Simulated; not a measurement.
# Bi2HO5PdMn3N, r2SCAN: a self-consistent calculation at fixed positions

Program: an electronic-structure code (development build), plane waves with its own PAW datasets. The cell is a stack of two films. It was generated, and needn't be a real material.

## Input

Lengths are in Å, energies in eV and positions fractional. Keys for the starting density, mixing and convergence are left out.

```yaml
crystal:
  lattice:
    - [3.90872, 0.043455, 0.020918]
    - [-0.043438, -3.927078, -0.043368]
    - [0.063435, 0.131563, 11.87292]
  atoms:
    - { symbol: Bi, position: [0.135278, 0.861192, 0.054419] }
    - { symbol: Bi, position: [0.125244, 0.865869, 0.406838] }
    - { symbol: H, position: [0.634762, 0.361014, 0.236892] }
    - { symbol: O, position: [0.635359, 0.859413, 0.496916] }
    - { symbol: O, position: [0.132654, 0.368128, 0.50036] }
    - { symbol: O, position: [0.630077, 0.64532, 0.270854] }
    - { symbol: O, position: [0.631649, 0.075688, 0.273818] }
    - { symbol: O, position: [0.634373, 0.364193, 0.120337] }
    - { symbol: Pd, position: [0.591065, 0.201102, 0.691647] }
    - { symbol: Mn, position: [0.594931, 0.698813, 0.863481] }
    - { symbol: Mn, position: [0.094808, 0.70831, 0.689708] }
    - { symbol: Mn, position: [0.088604, 0.1969, 0.866593] }
    - { symbol: "N", position: [0.102254, 0.702071, 0.862035] }
kpoints:
  mp_grid: { grid: [5, 5, 2], shift: [0.5, 0.5, 0.0] }
magnetization:
  spin_polarized: false
scf:
  occupations: { method: fermi_dirac }
  lower_state_search: "off"
hamiltonian:
  pseudopotentials: { kind: paw }
  xc: r2scan
basis:
  ecutwfc: 500
```

## Result

- Free energy: -46744.3746 eV per cell, -3595.7211 eV per atom (its zero depends on the PAW datasets)
- Energy extrapolated to zero smearing: -46744.1179 eV per cell
- Valence electrons: 129
- k-points at the start of the run: 26
- Spin: not polarised

Electrons near each atom are the smooth valence density's integral over a sphere (radii in Å: Bi 1.40, H 0.66, O 0.95, Pd 1.40, Mn 1.40, N 1.02). The spheres may overlap, only waves up to 11 Å⁻¹ are summed, and the values aren't ionic charges.

| Atom | Electrons |
|---|---|
| Bi 1 | 12.61 |
| Bi 2 | 12.65 |
| H 3 | 0.87 |
| O 4 | 5.53 |
| O 5 | 5.52 |
| O 6 | 5.55 |
| O 7 | 5.54 |
| O 8 | 5.43 |
| Pd 9 | 17.10 |
| Mn 10 | 14.77 |
| Mn 11 | 14.15 |
| Mn 12 | 14.82 |
| N 13 | 5.07 |

Long-wave Fourier components of the smooth valence density, as its integral over the cell times exp(-iG·r), in electrons:

| h k l | d, Å | Re | Im |
|---|---|---|---|
| 0 0 1 | 11.870 | 3.20 | 26.0 |
| 0 0 2 | 5.935 | -11.3 | 12.4 |
| 0 0 3 | 3.957 | -2.66 | -8.65 |
| 0 1 0 | 3.926 | 10.4 | 14.3 |
| 1 0 0 | 3.908 | 4.36 | -3.72 |
| 0 1 -1 | 3.752 | -6.47 | 4.63 |
| 1 0 1 | 3.723 | 6.32 | 3.21 |
| 0 1 1 | 3.703 | 0.84 | -3.47 |
| 1 0 -1 | 3.700 | -3.08 | -5.32 |
| 0 1 -2 | 3.308 | 14.7 | 2.44 |
| 1 0 2 | 3.280 | 19.1 | -7.18 |
| 1 0 -2 | 3.248 | 8.72 | -21.4 |
| 0 1 2 | 3.242 | -5.05 | 10.5 |
| 0 0 4 | 2.968 | -12.5 | 8.87 |

This state isn't known to be the ground state.
